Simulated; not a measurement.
# LaBAl2Ru2, r2SCAN: a self-consistent calculation at fixed positions

Program: an electronic-structure code (development build), plane waves with its own PAW datasets. The cell is strained, with displaced atoms. It was generated, and needn't be a real material.

## Input

Lengths are in Å, energies in eV and positions fractional. Keys for the starting density, mixing and convergence are left out.

```yaml
crystal:
  lattice:
    - [4.304336, -0.081299, -0.02746]
    - [-0.081299, 4.425435, 0.067747]
    - [-0.036922, 0.09109, 5.828269]
  atoms:
    - { symbol: La, position: [0.024468, 0.990136, 0.483327] }
    - { symbol: B, position: [0.994622, 0.995129, 0.002397] }
    - { symbol: Al, position: [0.503178, 0.506512, 0.246847] }
    - { symbol: Al, position: [0.491557, 0.506762, 0.771832] }
    - { symbol: Ru, position: [0.999736, 0.493389, 0.994814] }
    - { symbol: Ru, position: [0.493261, 0.02272, 0.996314] }
kpoints:
  mp_grid: { grid: [4, 4, 3], shift: [0.0, 0.0, 0.0] }
magnetization:
  spin_polarized: false
scf:
  occupations: { method: gaussian, width: 0.0714 }
  lower_state_search: "off"
hamiltonian:
  pseudopotentials: { kind: paw }
  xc: r2scan
basis:
  ecutwfc: 500
```

## Result

- Free energy: -19286.8930 eV per cell, -3214.4822 eV per atom (its zero depends on the PAW datasets)
- Energy extrapolated to zero smearing: -19286.8908 eV per cell
- Valence electrons: 52
- k-points at the start of the run: 26
- Spin: not polarised

Electrons near each atom are the smooth valence density's integral over a sphere (radii in Å: La 1.40, B 1.15, Al 1.40, Ru 1.40). The spheres may overlap, only waves up to 11 Å⁻¹ are summed, and the values aren't ionic charges.

| Atom | Electrons |
|---|---|
| La 1 | 8.12 |
| B 2 | 2.87 |
| Al 3 | 2.20 |
| Al 4 | 2.33 |
| Ru 5 | 15.31 |
| Ru 6 | 15.32 |

Long-wave Fourier components of the smooth valence density, as its integral over the cell times exp(-iG·r), in electrons:

| h k l | d, Å | Re | Im |
|---|---|---|---|
| 0 0 1 | 5.826 | 22.5 | -0.13 |
| 0 1 0 | 4.421 | 5.62 | -1.73 |
| 1 0 0 | 4.302 | 5.60 | -1.49 |
| 0 1 1 | 3.575 | -3.56 | -3.02 |
| 1 0 -1 | 3.480 | -3.34 | 0.80 |
| 0 1 -1 | 3.471 | -3.58 | -1.64 |
| 1 0 1 | 3.441 | -3.30 | -0.07 |
| 1 -1 0 | 3.142 | -13.2 | -2.30 |
| 1 1 0 | 3.028 | -13.1 | 0.27 |
| 0 0 2 | 2.913 | 22.6 | 1.89 |
| 1 -1 -1 | 2.801 | -20.0 | 0.29 |
| 1 -1 1 | 2.731 | -19.5 | -1.43 |
| 1 1 1 | 2.701 | -19.4 | 0.04 |
| 1 1 -1 | 2.673 | -19.1 | 1.68 |

This state isn't known to be the ground state.
